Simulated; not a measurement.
# NaBeB3, r2SCAN: a self-consistent calculation at fixed positions

Program: an electronic-structure code (development build), plane waves with its own PAW datasets. The cell is a known structure type with other elements put in, then strained and with its atoms displaced. It was generated, and needn't be a real material.

## Input

Lengths are in Å, energies in eV and positions fractional. Keys for the starting density, mixing and convergence are left out.

```yaml
crystal:
  lattice:
    - [3.129409, -0.007522, 0.073078]
    - [-0.007522, 3.28406, 0.030106]
    - [0.073078, 0.030106, 3.313759]
  atoms:
    - { symbol: Na, position: [0.496179, 0.557561, 0.509441] }
    - { symbol: Be, position: [0.996129, 0.950062, 0.999471] }
    - { symbol: B, position: [0.993486, 0.997076, 0.483748] }
    - { symbol: B, position: [0.494805, 0.990259, 0.007461] }
    - { symbol: B, position: [0.9842, 0.491253, 0.017374] }
kpoints:
  mp_grid: { grid: [6, 6, 5], shift: [0.5, 0.5, 0.5] }
magnetization:
  spin_polarized: false
scf:
  occupations: { method: fermi_dirac }
  lower_state_search: "off"
hamiltonian:
  pseudopotentials: { kind: paw }
  xc: r2scan
basis:
  ecutwfc: 500
```

## Result

- Free energy: -2040.5079 eV per cell, -408.1016 eV per atom (its zero depends on the PAW datasets)
- Energy extrapolated to zero smearing: -2040.4820 eV per cell
- Valence electrons: 20
- k-points at the start of the run: 90
- Spin: not polarised

Electrons near each atom are the smooth valence density's integral over a sphere (radii in Å: Na 1.40, Be 1.31, B 1.15). The spheres may overlap, only waves up to 11 Å⁻¹ are summed, and the values aren't ionic charges.

| Atom | Electrons |
|---|---|
| Na 1 | 9.64 |
| Be 2 | 5.06 |
| B 3 | 3.02 |
| B 4 | 3.17 |
| B 5 | 3.05 |

Long-wave Fourier components of the smooth valence density, as its integral over the cell times exp(-iG·r), in electrons:

| h k l | d, Å | Re | Im |
|---|---|---|---|
| 0 0 1 | 3.311 | -4.44 | 0.03 |
| 0 1 0 | 3.284 | -4.07 | 2.85 |
| 1 0 0 | 3.127 | -4.53 | 0.00 |
| 0 1 1 | 2.353 | 5.00 | -2.27 |
| 1 0 1 | 2.327 | 5.46 | -0.32 |
| 0 1 -1 | 2.310 | 5.20 | -1.52 |
| 1 -1 0 | 2.271 | 4.94 | 2.01 |
| 1 1 0 | 2.259 | 5.03 | -1.87 |
| 1 0 -1 | 2.223 | 5.31 | 0.63 |
| 1 1 1 | 1.907 | -5.73 | 1.93 |
| 1 -1 1 | 1.890 | -5.78 | -1.68 |
| 1 -1 -1 | 1.855 | -5.37 | -2.22 |
| 1 1 -1 | 1.827 | -5.54 | 1.30 |
| 0 0 2 | 1.655 | 4.84 | -0.54 |

This state isn't known to be the ground state.
